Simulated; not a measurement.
# NEr3In, PBE +U with spin-orbit coupling: a self-consistent calculation at fixed positions

Program: an electronic-structure code (development build), plane waves with its own PAW datasets. The cell matches entry 1533901 of the Crystallography Open Database, at 1.034 times its volume per atom.

## Input

Lengths are in Å, energies in eV and positions fractional. Keys for the starting density, mixing and convergence are left out.

```yaml
crystal:
  lattice:
    - [4.789499, 0.0, 0.0]
    - [0.0, 4.789499, 0.0]
    - [0.0, 0.0, 4.789499]
  atoms:
    - { symbol: "N", position: [0.5, 0.5, 0.5] }
    - { symbol: Er, position: [0.5, 0.5, 0.0] }
    - { symbol: Er, position: [0.0, 0.5, 0.5] }
    - { symbol: Er, position: [0.5, 0.0, 0.5] }
    - { symbol: In, position: [0.0, 0.0, 0.0] }
kpoints:
  mp_grid: { grid: [4, 4, 4], shift: [0.0, 0.0, 0.0] }
magnetization:
  noncollinear: true
  spin_orbit: true
scf:
  occupations: { method: fermi_dirac }
hamiltonian:
  pseudopotentials: { kind: paw_fr }
  xc: pbe
  hubbard:
    projectors: all-electron-ortho-atomic
    sites: [{ species: Er, l: f, u_eff: 5.94 }]
basis:
  ecutwfc: 420
```

## Result

- Free energy: -42286.1372 eV per cell, -8457.2274 eV per atom (its zero depends on the PAW datasets)
- Energy extrapolated to zero smearing: -42286.0441 eV per cell
- Valence electrons: 84
- k-points at the start of the run: 36 (the crystal's symmetry wasn't imposed)
- Spin: spinor wavefunctions, with every site's spin moment under 0.01 μB

Electrons near each atom are the smooth valence density's integral over a sphere (radii in Å: N 1.02, Er 1.40, In 1.40). The spheres may overlap, only waves up to 11 Å⁻¹ are summed, and the values aren't ionic charges.

| Atom | Electrons |
|---|---|
| N 1 | 4.86 |
| Er 2 | 20.16 |
| Er 3 | 20.16 |
| Er 4 | 20.16 |
| In 5 | 11.54 |

Eigenvalues of the Hubbard occupation matrices (spin and orbital together):

- Er 2 4f: 0.00 0.00 0.96 0.96 0.98 0.98 0.99 0.99 0.99 0.99 1.00 1.00 1.00 1.00
- Er 3 4f: 0.00 0.00 0.96 0.96 0.98 0.98 0.99 0.99 0.99 0.99 1.00 1.00 1.00 1.00
- Er 4 4f: 0.00 0.00 0.96 0.96 0.98 0.98 0.99 0.99 0.99 0.99 1.00 1.00 1.00 1.00

Long-wave Fourier components of the smooth valence density, as its integral over the cell times exp(-iG·r), in electrons:

| h k l | d, Å | Re | Im |
|---|---|---|---|
| 0 0 1 | 4.790 | -12.4 | 0.00 |
| 0 1 0 | 4.790 | -12.4 | 0.00 |
| 1 0 0 | 4.790 | -12.4 | 0.00 |
| 0 1 1 | 3.387 | -3.46 | 0.00 |
| 0 1 -1 | 3.387 | -3.46 | 0.00 |
| 1 0 1 | 3.387 | -3.46 | 0.00 |
| 1 0 -1 | 3.387 | -3.46 | 0.00 |
| 1 1 0 | 3.387 | -3.46 | 0.00 |
| 1 -1 0 | 3.387 | -3.46 | 0.00 |
| 1 1 1 | 2.765 | 45.2 | 0.00 |
| 1 1 -1 | 2.765 | 45.2 | 0.00 |
| 1 -1 1 | 2.765 | 45.2 | 0.00 |
| 1 -1 -1 | 2.765 | 45.2 | 0.00 |
| 0 0 2 | 2.395 | 45.9 | 0.00 |

This state isn't known to be the ground state. An open f shell has many self-consistent states, and a run often ends in a higher one.
